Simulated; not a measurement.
# NClH4, LDA: a self-consistent calculation at fixed positions

Program: an electronic-structure code (development build), plane waves with its own PAW datasets. The cell is a known structure type with other elements put in, at an estimated volume. It was generated, and needn't be a real material.

## Input

Lengths are in Å, energies in eV and positions fractional. Keys for the starting density, mixing and convergence are left out.

```yaml
crystal:
  lattice:
    - [3.860981, 0.0, 0.0]
    - [0.0, 3.860981, 0.0]
    - [0.0, 0.0, 3.860981]
  atoms:
    - { symbol: "N", position: [0.0, 0.0, 0.0] }
    - { symbol: Cl, position: [0.5, 0.5, 0.5] }
    - { symbol: H, position: [0.148, 0.148, 0.148] }
    - { symbol: H, position: [0.148, 0.852, 0.852] }
    - { symbol: H, position: [0.852, 0.852, 0.148] }
    - { symbol: H, position: [0.852, 0.148, 0.852] }
kpoints:
  mp_grid: { grid: [5, 5, 5], shift: [0.5, 0.5, 0.5] }
magnetization:
  spin_polarized: false
scf:
  occupations: { method: fermi_dirac }
  lower_state_search: "off"
hamiltonian:
  pseudopotentials: { kind: paw }
  xc: lda
basis:
  ecutwfc: 420
```

## Result

- Free energy: -1483.9736 eV per cell, -247.3289 eV per atom (its zero depends on the PAW datasets)
- Energy extrapolated to zero smearing: -1483.9736 eV per cell
- Valence electrons: 16
- k-points at the start of the run: 10
- Spin: not polarised

Electrons near each atom are the smooth valence density's integral over a sphere (radii in Å: N 1.02, Cl 1.28, H 0.66). The spheres may overlap, only waves up to 11 Å⁻¹ are summed, and the values aren't ionic charges.

| Atom | Electrons |
|---|---|
| N 1 | 5.78 |
| Cl 2 | 6.18 |
| H 3 | 0.98 |
| H 4 | 0.98 |
| H 5 | 0.98 |
| H 6 | 0.98 |

Long-wave Fourier components of the smooth valence density, as its integral over the cell times exp(-iG·r), in electrons:

| h k l | d, Å | Re | Im |
|---|---|---|---|
| 0 0 1 | 3.861 | 0.81 | 0.00 |
| 0 1 0 | 3.861 | 0.81 | 0.00 |
| 1 0 0 | 3.861 | 0.81 | 0.00 |
| 0 1 1 | 2.730 | 6.97 | 0.00 |
| 0 1 -1 | 2.730 | 6.97 | 0.00 |
| 1 0 1 | 2.730 | 6.97 | 0.00 |
| 1 0 -1 | 2.730 | 6.97 | 0.00 |
| 1 1 0 | 2.730 | 6.97 | 0.00 |
| 1 -1 0 | 2.730 | 6.97 | 0.00 |
| 1 1 1 | 2.229 | 1.07 | 0.79 |
| 1 1 -1 | 2.229 | 1.07 | -0.79 |
| 1 -1 1 | 2.229 | 1.07 | -0.79 |
| 1 -1 -1 | 2.229 | 1.07 | 0.79 |
| 0 0 2 | 1.931 | 2.97 | 0.00 |

This state isn't known to be the ground state.
